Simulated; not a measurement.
# Rh2InYb, PBE: a self-consistent calculation at fixed positions

Program: an electronic-structure code (development build), plane waves with its own PAW datasets. The cell is a known structure type with other elements put in, then strained and with its atoms displaced. It was generated, and needn't be a real material.

## Input

Lengths are in Å, energies in eV and positions fractional. Keys for the starting density, mixing and convergence are left out.

```yaml
crystal:
  lattice:
    - [-0.013395, 3.335673, 3.319242]
    - [3.318038, -0.001711, 3.307558]
    - [3.325744, 3.331695, -0.009417]
  atoms:
    - { symbol: Rh, position: [0.251257, 0.234415, 0.2621], spin: 1.0 }
    - { symbol: Rh, position: [0.74082, 0.756763, 0.758579], spin: 1.0 }
    - { symbol: In, position: [0.040962, 0.977249, 0.03412] }
    - { symbol: Yb, position: [0.483224, 0.550863, 0.540439], spin: 1.0 }
kpoints:
  mp_grid: { grid: [5, 5, 5], shift: [0.0, 0.0, 0.0] }
magnetization:
  spin_polarized: true
scf:
  occupations: { method: tetrahedron }
hamiltonian:
  pseudopotentials: { kind: paw }
  xc: pbe
basis:
  ecutwfc: 420
```

## Result

- Free energy: -32200.2397 eV per cell, -8050.0599 eV per atom (its zero depends on the PAW datasets)
- Valence electrons: 71
- k-points at the start of the run: 63
- Spin: collinear
- Total spin moment of the cell: about 0.5 μB

Electrons near each atom are the smooth valence density's integral over a sphere (radii in Å: Rh 1.40, In 1.40, Yb 1.40). The spheres may overlap, only waves up to 11 Å⁻¹ are summed, and the values aren't ionic charges. The spin moments are the program's own, from other spheres that don't overlap.

| Atom | Electrons | Spin moment, μB |
|---|---|---|
| Rh 1 | 16.24 | 0.04 |
| Rh 2 | 16.23 | 0.04 |
| In 3 | 11.62 | 0.00 |
| Yb 4 | 22.29 | 0.41 |

Long-wave Fourier components of the smooth valence density, as its integral over the cell times exp(-iG·r), in electrons:

| h k l | d, Å | Re | Im |
|---|---|---|---|
| 1 0 0 | 3.853 | -10.6 | -4.30 |
| 0 0 1 | 3.847 | -9.44 | 2.77 |
| 0 1 0 | 3.835 | -6.88 | 7.20 |
| 1 1 1 | 3.832 | -8.69 | 5.49 |
| 1 0 1 | 3.334 | 1.28 | -5.43 |
| 0 1 1 | 3.329 | -0.42 | -9.20 |
| 1 1 0 | 3.318 | 1.94 | -5.89 |
| 1 -1 0 | 2.358 | 34.7 | 3.37 |
| 1 0 -1 | 2.357 | 35.5 | 6.12 |
| 1 1 2 | 2.354 | 32.0 | -13.4 |
| 2 1 1 | 2.353 | 34.5 | -7.90 |
| 0 1 -1 | 2.351 | 35.8 | 2.68 |
| 1 2 1 | 2.342 | 32.0 | -10.5 |
| 2 0 1 | 2.012 | -7.31 | -2.68 |

This state isn't known to be the ground state.
